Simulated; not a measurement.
# Ge2Ir2Nd, PBE: a self-consistent calculation at fixed positions

Program: an electronic-structure code (development build), plane waves with its own PAW datasets. The cell is a known structure type with other elements put in, then strained and with its atoms displaced. It was generated, and needn't be a real material.

## Input

Lengths are in Å, energies in eV and positions fractional. Keys for the starting density, mixing and convergence are left out.

```yaml
crystal:
  lattice:
    - [-0.005722, 4.184219, 0.005352]
    - [4.18333, -0.005722, -0.013554]
    - [2.105584, 2.082622, -5.175896]
  atoms:
    - { symbol: Ge, position: [0.370802, 0.397299, 0.210406] }
    - { symbol: Ge, position: [0.622351, 0.648144, 0.71255] }
    - { symbol: Ir, position: [0.765128, 0.29301, 0.492568] }
    - { symbol: Ir, position: [0.211744, 0.746942, 0.515756] }
    - { symbol: Nd, position: [0.006163, 0.991328, 0.004723] }
kpoints:
  mp_grid: { grid: [5, 5, 4], shift: [0.0, 0.0, 0.0] }
magnetization:
  spin_polarized: false
scf:
  occupations: { method: fermi_dirac }
  lower_state_search: "off"
hamiltonian:
  pseudopotentials: { kind: paw }
  xc: pbe
basis:
  ecutwfc: 420
```

## Result

- Free energy: -39792.8566 eV per cell, -7958.5713 eV per atom (its zero depends on the PAW datasets)
- Energy extrapolated to zero smearing: -39792.5524 eV per cell
- Valence electrons: 76
- k-points at the start of the run: 51
- Spin: not polarised

Electrons near each atom are the smooth valence density's integral over a sphere (radii in Å: Ge 1.40, Ir 1.40, Nd 1.40). The spheres may overlap, only waves up to 11 Å⁻¹ are summed, and the values aren't ionic charges.

| Atom | Electrons |
|---|---|
| Ge 1 | 13.32 |
| Ge 2 | 13.91 |
| Ir 3 | 16.19 |
| Ir 4 | 16.21 |
| Nd 5 | 11.53 |

Long-wave Fourier components of the smooth valence density, as its integral over the cell times exp(-iG·r), in electrons:

| h k l | d, Å | Re | Im |
|---|---|---|---|
| 0 0 1 | 5.172 | -17.4 | 0.47 |
| 0 1 1 | 3.887 | -5.25 | -1.59 |
| 1 0 0 | 3.882 | -2.75 | -0.40 |
| 1 0 1 | 3.875 | -8.91 | -4.79 |
| 0 1 0 | 3.869 | -10.3 | 3.12 |
| 1 -1 0 | 2.962 | 5.97 | -1.38 |
| 1 1 1 | 2.954 | 6.35 | 3.76 |
| 0 1 2 | 2.669 | 17.4 | 4.17 |
| 1 0 -1 | 2.664 | 13.7 | -3.26 |
| 1 0 2 | 2.658 | 16.7 | 5.50 |
| 0 1 -1 | 2.652 | 20.9 | -4.64 |
| 0 0 2 | 2.586 | 6.07 | -9.48 |
| 1 -1 -1 | 2.578 | 21.6 | 3.41 |
| 1 1 2 | 2.568 | 21.9 | -1.86 |

This state isn't known to be the ground state.
